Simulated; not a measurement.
# Ca2Co2S4, a composed functional: a self-consistent calculation at fixed positions

Program: an electronic-structure code (development build), plane waves with its own PAW datasets. The cell is a known structure type with other elements put in, at an estimated volume. It was generated, and needn't be a real material.

## Input

Lengths are in Å, energies in eV and positions fractional. Keys for the starting density, mixing and convergence are left out.

```yaml
crystal:
  lattice:
    - [5.627091, 0.0, 0.0]
    - [0.0, 5.627091, 0.0]
    - [0.0, 0.0, 5.545941]
  atoms:
    - { symbol: Ca, position: [0.0, 0.0, 0.0] }
    - { symbol: Ca, position: [0.5, 0.5, 0.0] }
    - { symbol: Co, position: [0.5, 0.0, 0.5] }
    - { symbol: Co, position: [0.0, 0.5, 0.5] }
    - { symbol: S, position: [0.25, 0.25, 0.19] }
    - { symbol: S, position: [0.25, 0.75, 0.81] }
    - { symbol: S, position: [0.75, 0.75, 0.19] }
    - { symbol: S, position: [0.75, 0.25, 0.81] }
kpoints:
  mp_grid: { grid: [2, 2, 2], shift: [0, 0, 0] }
magnetization:
  spin_polarized: false
scf:
  occupations: { method: fermi_dirac }
hamiltonian:
  pseudopotentials: { kind: paw }
  xc:
    exchange: pbe
    correlation: pbe
    exx: { coeff: 0.375, omega: 0.275 }
basis:
  ecutwfc: 420
```

## Result

The hybrid ran on the mesh above. Its free energy and density were then corrected to a 3×3×3 mesh, by adding the change that a PBE run showed between the two meshes.

- Free energy: -17488.6596 eV per cell, -2186.0825 eV per atom (its zero depends on the PAW datasets)
- Valence electrons: 78
- k-points at the start of the run: 6
- Spin: not polarised

Electrons near each atom are the smooth valence density's integral over a sphere (radii in Å: Ca 1.40, Co 1.39, S 1.32). The spheres may overlap, only waves up to 11 Å⁻¹ are summed, and the values aren't ionic charges.

| Atom | Electrons |
|---|---|
| Ca 1 | 9.42 |
| Ca 2 | 9.42 |
| Co 3 | 15.80 |
| Co 4 | 15.80 |
| S 5 | 5.56 |
| S 6 | 5.56 |
| S 7 | 5.56 |
| S 8 | 5.56 |

Long-wave Fourier components of the smooth valence density, as its integral over the cell times exp(-iG·r), in electrons:

| h k l | d, Å | Re | Im |
|---|---|---|---|
| 0 0 1 | 5.546 | -7.17 | 0.00 |
| 1 1 0 | 3.979 | -14.0 | 0.00 |
| 1 -1 0 | 3.979 | -14.0 | 0.00 |
| 1 1 1 | 3.233 | 37.9 | 11.4 |
| 1 1 -1 | 3.233 | 37.9 | -11.4 |
| 1 -1 1 | 3.233 | 37.9 | -11.4 |
| 1 -1 -1 | 3.233 | 37.9 | 11.4 |
| 0 2 0 | 2.813 | 25.4 | 0.00 |
| 2 0 0 | 2.813 | 25.4 | 0.00 |
| 0 0 2 | 2.773 | 28.3 | 0.00 |
| 0 2 1 | 2.509 | -15.8 | 0.00 |
| 0 2 -1 | 2.509 | -15.8 | 0.00 |
| 2 0 1 | 2.509 | -15.8 | 0.00 |
| 2 0 -1 | 2.509 | -15.8 | 0.00 |

This state isn't known to be the ground state.
